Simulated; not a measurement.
# Mn2F4, r2SCAN +U: a self-consistent calculation at fixed positions

Program: an electronic-structure code (development build), plane waves with its own PAW datasets. The cell is strained, with displaced atoms. It was generated, and needn't be a real material.

## Input

Lengths are in Å, energies in eV and positions fractional. Keys for the starting density, mixing and convergence are left out.

```yaml
crystal:
  lattice:
    - [4.917471, 0.03414, 0.038495]
    - [0.03414, 4.907145, -0.000639]
    - [0.026145, -0.000434, 3.336439]
  atoms:
    - { symbol: Mn, position: [0.005912, 0.000469, 0.989905], spin: 4.5 }
    - { symbol: Mn, position: [0.498682, 0.509321, 0.510326], spin: -4.5 }
    - { symbol: F, position: [0.304867, 0.308981, 0.011414] }
    - { symbol: F, position: [0.188908, 0.792619, 0.480846] }
    - { symbol: F, position: [0.701103, 0.680203, 0.991619] }
    - { symbol: F, position: [0.801134, 0.189812, 0.511468] }
kpoints:
  mp_grid: { grid: [4, 4, 5], shift: [0.5, 0.0, 0.0] }
magnetization:
  spin_polarized: true
scf:
  occupations: { method: fermi_dirac }
hamiltonian:
  pseudopotentials: { kind: paw }
  xc: r2scan
  hubbard:
    projectors: all-electron-ortho-atomic
    sites:
      - { species: Mn, l: d, u_eff: 3.98 }
      - { species: F, l: p, u_eff: 0.0 }
    v: [{ species: [Mn, F], l: [d, p], v: 0.24, r_cut: 2.462 }]
basis:
  ecutwfc: 500
```

## Result

- Free energy: -11051.9547 eV per cell, -1841.9924 eV per atom (its zero depends on the PAW datasets)
- Energy extrapolated to zero smearing: -11051.9547 eV per cell
- Valence electrons: 58
- k-points at the start of the run: 40
- Spin: collinear
- Total spin moment of the cell: about 0.0 μB

Electrons near each atom are the smooth valence density's integral over a sphere (radii in Å: Mn 1.40, F 0.96). The spheres may overlap, only waves up to 11 Å⁻¹ are summed, and the values aren't ionic charges. The spin moments are the program's own, from other spheres that don't overlap.

| Atom | Electrons | Spin moment, μB |
|---|---|---|
| Mn 1 | 13.93 | 4.28 |
| Mn 2 | 14.03 | -4.22 |
| F 3 | 6.76 | -0.02 |
| F 4 | 6.78 | 0.01 |
| F 5 | 6.77 | -0.03 |
| F 6 | 6.76 | 0.02 |

Long-wave Fourier components of the smooth valence density, as its integral over the cell times exp(-iG·r), in electrons:

| h k l | d, Å | Re | Im |
|---|---|---|---|
| 1 0 0 | 4.917 | 0.31 | -0.34 |
| 0 1 0 | 4.907 | -1.00 | 0.73 |
| 1 1 0 | 3.498 | 25.1 | -0.11 |
| 1 -1 0 | 3.449 | 24.5 | -0.03 |
| 0 0 1 | 3.336 | 0.03 | 1.00 |
| 1 0 1 | 2.781 | 11.1 | -0.44 |
| 0 1 -1 | 2.759 | 11.8 | -0.88 |
| 0 1 1 | 2.758 | 12.4 | -0.92 |
| 1 0 -1 | 2.741 | 14.1 | -0.26 |
| 2 0 0 | 2.458 | 3.13 | -0.70 |
| 0 2 0 | 2.453 | 3.79 | -2.43 |
| 1 1 1 | 2.427 | -16.2 | 0.16 |
| 1 -1 1 | 2.412 | 16.5 | -0.35 |
| 1 1 -1 | 2.401 | -17.1 | -1.84 |

This state isn't known to be the ground state.
